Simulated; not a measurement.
# O6Cu3LuBa2, r2SCAN: a self-consistent calculation at fixed positions

Program: an electronic-structure code (development build), plane waves with its own PAW datasets. The cell is a slab in vacuum. It was generated, and needn't be a real material.

## Input

Lengths are in Å, energies in eV and positions fractional. Keys for the starting density, mixing and convergence are left out.

```yaml
crystal:
  lattice:
    - [5.235145, 0.0, 0.0]
    - [-0.184883, 11.526361, 0.0]
    - [0.0, 0.0, 12.630832]
  atoms:
    - { symbol: O, position: [0.640421, 0.154329, 0.168231] }
    - { symbol: O, position: [0.612086, 0.845889, 0.160604] }
    - { symbol: Cu, position: [0.592638, 0.374734, 0.159256] }
    - { symbol: Cu, position: [0.628773, 0.638425, 0.162542] }
    - { symbol: Lu, position: [0.1146, 0.499866, 0.159232] }
    - { symbol: Ba, position: [0.153093, 0.194932, 0.153963] }
    - { symbol: Ba, position: [0.094497, 0.814353, 0.156547] }
    - { symbol: Cu, position: [0.611614, 0.998851, 0.165858] }
    - { symbol: O, position: [0.373676, 0.386976, 0.059036] }
    - { symbol: O, position: [0.904991, 0.375681, 0.056774] }
    - { symbol: O, position: [0.354085, 0.626639, 0.058846] }
    - { symbol: O, position: [0.859441, 0.613987, 0.034651] }
kpoints:
  mp_grid: { grid: [4, 2, 1], shift: [0.0, 0.0, 0.0] }
magnetization:
  spin_polarized: false
scf:
  occupations: { method: gaussian, width: 0.0117 }
  lower_state_search: "off"
hamiltonian:
  pseudopotentials: { kind: paw }
  xc: r2scan
basis:
  ecutwfc: 500
```

## Result

- Free energy: -49971.4108 eV per cell, -4164.2842 eV per atom (its zero depends on the PAW datasets)
- Energy extrapolated to zero smearing: -49971.4108 eV per cell
- Valence electrons: 138
- k-points at the start of the run: 6
- Spin: not polarised

Electrons near each atom are the smooth valence density's integral over a sphere (radii in Å: O 0.95, Cu 1.40, Lu 1.40, Ba 1.40). The spheres may overlap, only waves up to 11 Å⁻¹ are summed, and the values aren't ionic charges.

| Atom | Electrons |
|---|---|
| O 1 | 5.61 |
| O 2 | 5.64 |
| Cu 3 | 18.96 |
| Cu 4 | 18.49 |
| Lu 5 | 22.93 |
| Ba 6 | 7.37 |
| Ba 7 | 7.35 |
| Cu 8 | 19.29 |
| O 9 | 5.58 |
| O 10 | 5.48 |
| O 11 | 5.46 |
| O 12 | 5.37 |

Long-wave Fourier components of the smooth valence density, as its integral over the cell times exp(-iG·r), in electrons:

| h k l | d, Å | Re | Im |
|---|---|---|---|
| 0 0 1 | 12.631 | 81.6 | -101 |
| 0 1 0 | 11.526 | -34.8 | 1.05 |
| 0 1 1 | 8.514 | -25.8 | 19.9 |
| 0 1 -1 | 8.514 | -26.6 | -18.7 |
| 0 0 2 | 6.315 | -26.3 | -106 |
| 0 2 0 | 5.763 | 23.5 | 1.07 |
| 0 1 2 | 5.538 | -7.53 | 25.2 |
| 0 1 -2 | 5.538 | -7.33 | -25.3 |
| 0 2 1 | 5.243 | 13.9 | -18.5 |
| 0 2 -1 | 5.243 | 11.2 | 20.2 |
| 1 0 0 | 5.234 | -21.5 | 17.2 |
| 1 0 1 | 4.836 | 5.05 | 27.8 |
| 1 0 -1 | 4.836 | -24.9 | -11.7 |
| 1 -1 0 | 4.795 | -9.19 | 11.5 |

This state isn't known to be the ground state.
